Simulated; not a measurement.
# Co2Sb2Se2, PBE: a self-consistent calculation at fixed positions

Program: an electronic-structure code (development build), plane waves with its own PAW datasets. The cell is a known structure type with other elements put in, then strained and with its atoms displaced. It was generated, and needn't be a real material.

## Input

Lengths are in Å, energies in eV and positions fractional. Keys for the starting density, mixing and convergence are left out.

```yaml
crystal:
  lattice:
    - [4.904867, 0.000502, 0.018983]
    - [0.000602, 5.970809, -0.018039]
    - [0.014055, -0.011122, 3.636864]
  atoms:
    - { symbol: Co, position: [0.273998, 0.98638, 0.977582] }
    - { symbol: Co, position: [0.781809, 0.495216, 0.515313] }
    - { symbol: Sb, position: [0.067909, 0.343818, 0.948977] }
    - { symbol: Sb, position: [0.985953, 0.851723, 0.482931] }
    - { symbol: Se, position: [0.437917, 0.652497, 0.954892] }
    - { symbol: Se, position: [0.493011, 0.140448, 0.45151] }
kpoints:
  mp_grid: { grid: [4, 3, 5], shift: [0.0, 0.5, 0.5] }
magnetization:
  spin_polarized: false
scf:
  occupations: { method: gaussian, width: 0.0253 }
  lower_state_search: "off"
hamiltonian:
  pseudopotentials: { kind: paw }
  xc: pbe
basis:
  ecutwfc: 420
```

## Result

- Free energy: -34159.5880 eV per cell, -5693.2647 eV per atom (its zero depends on the PAW datasets)
- Energy extrapolated to zero smearing: -34159.5874 eV per cell
- Valence electrons: 96
- k-points at the start of the run: 31
- Spin: not polarised

Electrons near each atom are the smooth valence density's integral over a sphere (radii in Å: Co 1.39, Sb 1.40, Se 1.40). The spheres may overlap, only waves up to 11 Å⁻¹ are summed, and the values aren't ionic charges.

| Atom | Electrons |
|---|---|
| Co 1 | 17.72 |
| Co 2 | 17.03 |
| Sb 3 | 13.35 |
| Sb 4 | 13.29 |
| Se 5 | 15.28 |
| Se 6 | 15.22 |

Long-wave Fourier components of the smooth valence density, as its integral over the cell times exp(-iG·r), in electrons:

| h k l | d, Å | Re | Im |
|---|---|---|---|
| 0 1 0 | 5.971 | 1.32 | 1.17 |
| 1 0 0 | 4.905 | -2.63 | -9.75 |
| 1 1 0 | 3.790 | -4.58 | -21.8 |
| 1 -1 0 | 3.789 | -5.93 | -22.5 |
| 0 0 1 | 3.637 | -0.46 | 5.14 |
| 0 1 -1 | 3.114 | 4.56 | 9.46 |
| 0 1 1 | 3.098 | 0.45 | -1.60 |
| 0 2 0 | 2.985 | 13.5 | -1.34 |
| 1 0 1 | 2.932 | -2.00 | -30.1 |
| 1 0 -1 | 2.911 | -7.44 | -33.9 |
| 1 -1 1 | 2.637 | -4.05 | 30.9 |
| 1 1 1 | 2.627 | 13.7 | -21.4 |
| 1 1 -1 | 2.621 | -3.26 | -24.3 |
| 1 -1 -1 | 2.611 | 6.74 | 29.1 |

This state isn't known to be the ground state.
